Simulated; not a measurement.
# Sc6Ge6Ni4, r2SCAN: a self-consistent calculation at fixed positions

Program: an electronic-structure code (development build), plane waves with its own PAW datasets. The cell is a known structure type with other elements put in, at an estimated volume. It was generated, and needn't be a real material.

## Input

Lengths are in Å, energies in eV and positions fractional. Keys for the starting density, mixing and convergence are left out.

```yaml
crystal:
  lattice:
    - [4.097323, 0.0, 0.0]
    - [2.048661, -4.988525, 0.0]
    - [0.0, 0.0, -13.305749]
  atoms:
    - { symbol: Sc, position: [0.141, 0.718, 0.75] }
    - { symbol: Sc, position: [0.859, 0.282, 0.25] }
    - { symbol: Ge, position: [0.85, 0.3, 0.75] }
    - { symbol: Ge, position: [0.15, 0.7, 0.25] }
    - { symbol: Ge, position: [0.1203, 0.7594, 0.9596] }
    - { symbol: Ge, position: [0.8797, 0.2406, 0.4596] }
    - { symbol: Ge, position: [0.8797, 0.2406, 0.0404] }
    - { symbol: Ge, position: [0.1203, 0.7594, 0.5404] }
    - { symbol: Sc, position: [0.417, 0.166, 0.8895] }
    - { symbol: Sc, position: [0.583, 0.834, 0.3895] }
    - { symbol: Sc, position: [0.583, 0.834, 0.1105] }
    - { symbol: Sc, position: [0.417, 0.166, 0.6105] }
    - { symbol: Ni, position: [0.7099, 0.5802, 0.9055] }
    - { symbol: Ni, position: [0.2901, 0.4198, 0.4055] }
    - { symbol: Ni, position: [0.2901, 0.4198, 0.0945] }
    - { symbol: Ni, position: [0.7099, 0.5802, 0.5945] }
kpoints:
  mp_grid: { grid: [5, 4, 2], shift: [0.0, 0.0, 0.5] }
magnetization:
  spin_polarized: false
scf:
  occupations: { method: methfessel_paxton, width: 0.0123 }
  lower_state_search: "off"
hamiltonian:
  pseudopotentials: { kind: paw }
  xc: r2scan
basis:
  ecutwfc: 500
```

## Result

- Free energy: -62055.7454 eV per cell, -3878.4841 eV per atom (its zero depends on the PAW datasets)
- Energy extrapolated to zero smearing: -62055.7454 eV per cell
- Valence electrons: 222
- k-points at the start of the run: 11
- Spin: not polarised

Electrons near each atom are the smooth valence density's integral over a sphere (radii in Å: Sc 1.40, Ge 1.40, Ni 1.38). The spheres may overlap, only waves up to 11 Å⁻¹ are summed, and the values aren't ionic charges.

| Atom | Electrons |
|---|---|
| Sc 1 | 9.43 |
| Sc 2 | 9.43 |
| Ge 3 | 13.20 |
| Ge 4 | 13.20 |
| Ge 5 | 13.30 |
| Ge 6 | 13.30 |
| Ge 7 | 13.30 |
| Ge 8 | 13.30 |
| Sc 9 | 9.46 |
| Sc 10 | 9.46 |
| Sc 11 | 9.46 |
| Sc 12 | 9.46 |
| Ni 13 | 17.91 |
| Ni 14 | 17.91 |
| Ni 15 | 17.91 |
| Ni 16 | 17.91 |

Long-wave Fourier components of the smooth valence density, as its integral over the cell times exp(-iG·r), in electrons:

| h k l | d, Å | Re | Im |
|---|---|---|---|
| 0 0 2 | 6.653 | 32.2 | 0.00 |
| 0 1 0 | 4.989 | -47.3 | 0.00 |
| 0 1 1 | 4.671 | -4.42 | 0.00 |
| 0 1 -1 | 4.671 | 4.42 | 0.00 |
| 0 1 2 | 3.991 | -4.84 | 0.00 |
| 0 1 -2 | 3.991 | -4.84 | 0.00 |
| 1 1 0 | 3.790 | 13.2 | 0.00 |
| 1 0 0 | 3.790 | 13.2 | 0.00 |
| 1 1 1 | 3.645 | 21.6 | 0.00 |
| 1 1 -1 | 3.645 | -21.6 | 0.00 |
| 1 0 1 | 3.645 | -21.6 | 0.00 |
| 1 0 -1 | 3.645 | 21.6 | 0.00 |
| 0 0 4 | 3.326 | -11.1 | 0.00 |
| 0 1 3 | 3.315 | -41.1 | 0.00 |

This state isn't known to be the ground state.
